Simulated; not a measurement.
# MoCl6K2Si2Y, a composed functional: a self-consistent calculation at fixed positions

Program: an electronic-structure code (development build), plane waves with its own PAW datasets. The cell is a stack of two films. It was generated, and needn't be a real material.

## Input

Lengths are in Å, energies in eV and positions fractional. Keys for the starting density, mixing and convergence are left out.

```yaml
crystal:
  lattice:
    - [6.45596, -0.016787, 0.033017]
    - [-2.439596, -4.83911, 0.012059]
    - [0.052564, -0.051205, 10.069637]
  atoms:
    - { symbol: Mo, position: [0.208275, 0.09787, 0.404882] }
    - { symbol: Cl, position: [0.380333, 0.406481, 0.196311] }
    - { symbol: Cl, position: [0.486866, 0.211309, 0.548558] }
    - { symbol: Cl, position: [0.029257, 0.798006, 0.58186] }
    - { symbol: Cl, position: [0.840808, 0.924051, 0.21828] }
    - { symbol: Cl, position: [0.006452, 0.195924, 0.569569] }
    - { symbol: Cl, position: [0.320989, 0.922919, 0.219302] }
    - { symbol: K, position: [0.483483, 0.732839, 0.592648] }
    - { symbol: K, position: [0.865424, 0.449371, 0.17404] }
    - { symbol: Si, position: [0.761779, 0.77562, 0.918496] }
    - { symbol: Si, position: [0.617449, 0.216503, 0.840029] }
    - { symbol: "Y", position: [0.195409, 0.4724, 0.876471] }
kpoints:
  mp_grid: { grid: [3, 4, 2], shift: [0.5, 0.5, 0.5] }
magnetization:
  spin_polarized: false
scf:
  occupations: { method: fermi_dirac, width: 0.0963 }
  lower_state_search: "off"
hamiltonian:
  pseudopotentials: { kind: paw }
  xc: { exchange: { pbe: 0.39, rpw86: 0.61 }, correlation: lyp }
basis:
  ecutwfc: 420
```

## Result

- Free energy: -19780.9350 eV per cell, -1648.4112 eV per atom (its zero depends on the PAW datasets)
- Energy extrapolated to zero smearing: -19780.7233 eV per cell
- Valence electrons: 93
- k-points at the start of the run: 12
- Spin: not polarised

Electrons near each atom are the smooth valence density's integral over a sphere (radii in Å: Mo 1.40, Cl 1.28, K 1.40, Si 1.40, Y 1.40). The spheres may overlap, only waves up to 11 Å⁻¹ are summed, and the values aren't ionic charges.

| Atom | Electrons |
|---|---|
| Mo 1 | 12.80 |
| Cl 2 | 6.24 |
| Cl 3 | 6.43 |
| Cl 4 | 6.40 |
| Cl 5 | 6.25 |
| Cl 6 | 6.41 |
| Cl 7 | 6.29 |
| K 8 | 7.93 |
| K 9 | 7.92 |
| Si 10 | 2.80 |
| Si 11 | 2.82 |
| Y 12 | 8.63 |

Long-wave Fourier components of the smooth valence density, as its integral over the cell times exp(-iG·r), in electrons:

| h k l | d, Å | Re | Im |
|---|---|---|---|
| 0 0 1 | 10.069 | -15.0 | -9.71 |
| 1 0 0 | 5.772 | 3.61 | -15.6 |
| 1 0 1 | 5.038 | -0.67 | 7.25 |
| 0 0 2 | 5.034 | -0.64 | -9.30 |
| 1 0 -1 | 4.978 | 2.44 | 12.4 |
| 1 -1 0 | 4.964 | 9.09 | -2.51 |
| 0 1 0 | 4.845 | 4.67 | -5.94 |
| 1 -1 1 | 4.455 | -20.5 | 3.15 |
| 1 -1 -1 | 4.450 | 3.21 | 13.1 |
| 0 1 1 | 4.383 | -21.1 | -3.92 |
| 0 1 -1 | 4.349 | -13.2 | 10.0 |
| 1 0 2 | 3.820 | 12.5 | -1.47 |
| 1 0 -2 | 3.768 | -11.3 | -6.69 |
| 1 -1 2 | 3.537 | 3.93 | 4.43 |

This state isn't known to be the ground state.
